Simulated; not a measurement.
# LiCl, a composed functional: a self-consistent calculation at fixed positions

Program: an electronic-structure code (development build), plane waves with its own PAW datasets. The cell matches entry 1010326 of the Crystallography Open Database, at 0.977 times its volume per atom.

## Input

Lengths are in Å, energies in eV and positions fractional. Keys for the starting density, mixing and convergence are left out.

```yaml
crystal:
  lattice:
    - [0.0, 2.55143381, 2.55143381]
    - [2.55143381, 0.0, 2.55143381]
    - [2.55143381, 2.55143381, 0.0]
  atoms:
    - { symbol: Li, position: [0.0, 0.0, 0.0] }
    - { symbol: Cl, position: [0.5, 0.5, 0.5] }
kpoints:
  mp_grid: { grid: [4, 4, 4], shift: [0, 0, 0] }
magnetization:
  spin_polarized: false
scf:
  occupations: { method: fermi_dirac }
hamiltonian:
  pseudopotentials: { kind: paw }
  xc:
    exchange: pbe
    correlation: pbe
    exx: { coeff: 0.121, omega: 0.279 }
basis:
  ecutwfc: 420
```

## Result

The hybrid ran on the mesh above. Its free energy and density were then corrected to a 6×6×6 mesh, by adding the change that a PBE run showed between the two meshes.

- Free energy: -1288.2288 eV per cell, -644.1144 eV per atom (its zero depends on the PAW datasets)
- Valence electrons: 10
- k-points at the start of the run: 8
- Spin: not polarised

Electrons near each atom are the smooth valence density's integral over a sphere (radii in Å: Li 1.40, Cl 1.28). The spheres may overlap, only waves up to 11 Å⁻¹ are summed, and the values aren't ionic charges.

| Atom | Electrons |
|---|---|
| Li 1 | 2.67 |
| Cl 2 | 6.29 |

Long-wave Fourier components of the smooth valence density, as its integral over the cell times exp(-iG·r), in electrons:

| h k l | d, Å | Re | Im |
|---|---|---|---|
| 0 0 1 | 2.946 | -1.66 | 0.00 |
| 0 1 0 | 2.946 | -1.66 | 0.00 |
| 1 0 0 | 2.946 | -1.66 | 0.00 |
| 1 1 1 | 2.946 | -1.66 | 0.00 |
| 0 1 1 | 2.551 | 4.37 | 0.00 |
| 1 0 1 | 2.551 | 4.37 | 0.00 |
| 1 1 0 | 2.551 | 4.37 | 0.00 |
| 0 1 -1 | 1.804 | 2.30 | 0.00 |
| 1 0 -1 | 1.804 | 2.30 | 0.00 |
| 1 1 2 | 1.804 | 2.30 | 0.00 |
| 1 -1 0 | 1.804 | 2.30 | 0.00 |
| 1 2 1 | 1.804 | 2.30 | 0.00 |
| 2 1 1 | 1.804 | 2.30 | 0.00 |
| 0 1 2 | 1.539 | 0.97 | 0.00 |

This state isn't known to be the ground state.
